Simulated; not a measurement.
# Si4Zr2, PBE: a self-consistent calculation at fixed positions

Program: an electronic-structure code (development build), plane waves with its own PAW datasets. The cell is a known structure type with other elements put in, at an estimated volume. It was generated, and needn't be a real material.

## Input

Lengths are in Å, energies in eV and positions fractional. Keys for the starting density, mixing and convergence are left out.

```yaml
crystal:
  lattice:
    - [0.0, 3.793993, 3.793993]
    - [3.793993, 0.0, 3.793993]
    - [3.793993, 3.793993, 0.0]
  atoms:
    - { symbol: Si, position: [0.625, 0.625, 0.625] }
    - { symbol: Si, position: [0.125, 0.625, 0.625] }
    - { symbol: Si, position: [0.625, 0.625, 0.125] }
    - { symbol: Si, position: [0.625, 0.125, 0.625] }
    - { symbol: Zr, position: [0.0, 0.0, 0.0] }
    - { symbol: Zr, position: [0.25, 0.25, 0.25] }
kpoints:
  mp_grid: { grid: [4, 4, 4], shift: [0.0, 0.0, 0.0] }
magnetization:
  spin_polarized: false
scf:
  occupations: { method: fermi_dirac }
  lower_state_search: "off"
hamiltonian:
  pseudopotentials: { kind: paw }
  xc: pbe
basis:
  ecutwfc: 420
```

## Result

- Free energy: -10911.6284 eV per cell, -1818.6047 eV per atom (its zero depends on the PAW datasets)
- Energy extrapolated to zero smearing: -10911.5667 eV per cell
- Valence electrons: 40
- k-points at the start of the run: 8
- Spin: not polarised

Electrons near each atom are the smooth valence density's integral over a sphere (radii in Å: Si 1.40, Zr 1.40). The spheres may overlap, only waves up to 11 Å⁻¹ are summed, and the values aren't ionic charges.

| Atom | Electrons |
|---|---|
| Si 1 | 3.30 |
| Si 2 | 3.30 |
| Si 3 | 3.30 |
| Si 4 | 3.30 |
| Zr 5 | 9.94 |
| Zr 6 | 9.94 |

Long-wave Fourier components of the smooth valence density, as its integral over the cell times exp(-iG·r), in electrons:

| h k l | d, Å | Re | Im |
|---|---|---|---|
| 1 1 1 | 4.381 | 5.21 | 5.21 |
| 0 1 0 | 4.381 | 5.21 | -5.21 |
| 1 0 0 | 4.381 | 5.21 | -5.21 |
| 0 0 1 | 4.381 | 5.21 | -5.21 |
| 1 1 2 | 2.683 | 10.1 | 0.00 |
| 1 2 1 | 2.683 | 10.1 | 0.00 |
| 1 -1 0 | 2.683 | 10.1 | 0.00 |
| 2 1 1 | 2.683 | 10.1 | 0.00 |
| 0 1 -1 | 2.683 | 10.1 | 0.00 |
| 1 0 -1 | 2.683 | 10.1 | 0.00 |
| 0 2 1 | 2.288 | 4.39 | 4.39 |
| 1 2 2 | 2.288 | 4.39 | -4.39 |
| 2 0 1 | 2.288 | 4.39 | 4.39 |
| 2 1 2 | 2.288 | 4.39 | -4.39 |

This state isn't known to be the ground state.
